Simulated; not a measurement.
# Ba4Mg8, r2SCAN: a self-consistent calculation at fixed positions

Program: an electronic-structure code (development build), plane waves with its own PAW datasets. The cell is a known structure type with other elements put in, at an estimated volume, with no exact symmetry. It was generated, and needn't be a real material.

## Input

Lengths are in Å, energies in eV and positions fractional. Keys for the starting density, mixing and convergence are left out.

```yaml
crystal:
  lattice:
    - [3.26626758, 5.62580374, 0.11719717]
    - [-3.22829485, 5.60387941, 0.13508807]
    - [-0.0284386, 0.23152636, 10.24960324]
  atoms:
    - { symbol: Ba, position: [0.33742, 0.337978, 0.061331] }
    - { symbol: Ba, position: [0.665004, 0.671657, 0.557597] }
    - { symbol: Ba, position: [0.337895, 0.331792, 0.439643] }
    - { symbol: Ba, position: [0.664319, 0.672878, 0.947287] }
    - { symbol: Mg, position: [0.005859, 0.001743, 0.001454] }
    - { symbol: Mg, position: [0.995023, 0.002012, 0.500043] }
    - { symbol: Mg, position: [0.84149, 0.847082, 0.253936] }
    - { symbol: Mg, position: [0.162954, 0.666622, 0.751867] }
    - { symbol: Mg, position: [0.339656, 0.82928, 0.256374] }
    - { symbol: Mg, position: [0.151587, 0.17373, 0.748325] }
    - { symbol: Mg, position: [0.836386, 0.32357, 0.243742] }
    - { symbol: Mg, position: [0.684039, 0.155686, 0.752189] }
kpoints:
  mp_grid: { grid: [3, 3, 2], shift: [0.0, 0.5, 0.0] }
magnetization:
  spin_polarized: false
scf:
  occupations: { method: fermi_dirac }
  lower_state_search: "off"
hamiltonian:
  pseudopotentials: { kind: paw }
  xc: r2scan
basis:
  ecutwfc: 500
```

## Result

- Free energy: -39269.9750 eV per cell, -3272.4979 eV per atom (its zero depends on the PAW datasets)
- Energy extrapolated to zero smearing: -39269.8145 eV per cell
- Valence electrons: 120
- k-points at the start of the run: 10
- Spin: not polarised

Electrons near each atom are the smooth valence density's integral over a sphere (radii in Å: Ba 1.40, Mg 1.40). The spheres may overlap, only waves up to 11 Å⁻¹ are summed, and the values aren't ionic charges.

| Atom | Electrons |
|---|---|
| Ba 1 | 7.40 |
| Ba 2 | 7.40 |
| Ba 3 | 7.40 |
| Ba 4 | 7.40 |
| Mg 5 | 8.88 |
| Mg 6 | 8.88 |
| Mg 7 | 8.87 |
| Mg 8 | 8.85 |
| Mg 9 | 8.86 |
| Mg 10 | 8.85 |
| Mg 11 | 8.86 |
| Mg 12 | 8.85 |

Long-wave Fourier components of the smooth valence density, as its integral over the cell times exp(-iG·r), in electrons:

| h k l | d, Å | Re | Im |
|---|---|---|---|
| 0 0 1 | 10.242 | -0.03 | -0.67 |
| 1 0 0 | 5.638 | 14.0 | 0.92 |
| 1 1 0 | 5.611 | 14.5 | 0.53 |
| 0 1 0 | 5.604 | 13.9 | -0.33 |
| 0 0 2 | 5.121 | -14.9 | 0.17 |
| 1 1 1 | 5.017 | -5.53 | -1.32 |
| 1 0 1 | 4.976 | 6.06 | 1.65 |
| 0 1 1 | 4.974 | 5.52 | -0.91 |
| 1 0 -1 | 4.903 | -5.79 | -1.71 |
| 0 1 -1 | 4.860 | -6.89 | -0.07 |
| 1 1 -1 | 4.830 | 6.42 | 0.42 |
| 1 1 2 | 3.870 | -1.88 | -0.80 |
| 0 1 2 | 3.833 | -1.52 | 1.63 |
| 1 0 2 | 3.824 | -0.63 | -0.92 |

This state isn't known to be the ground state.
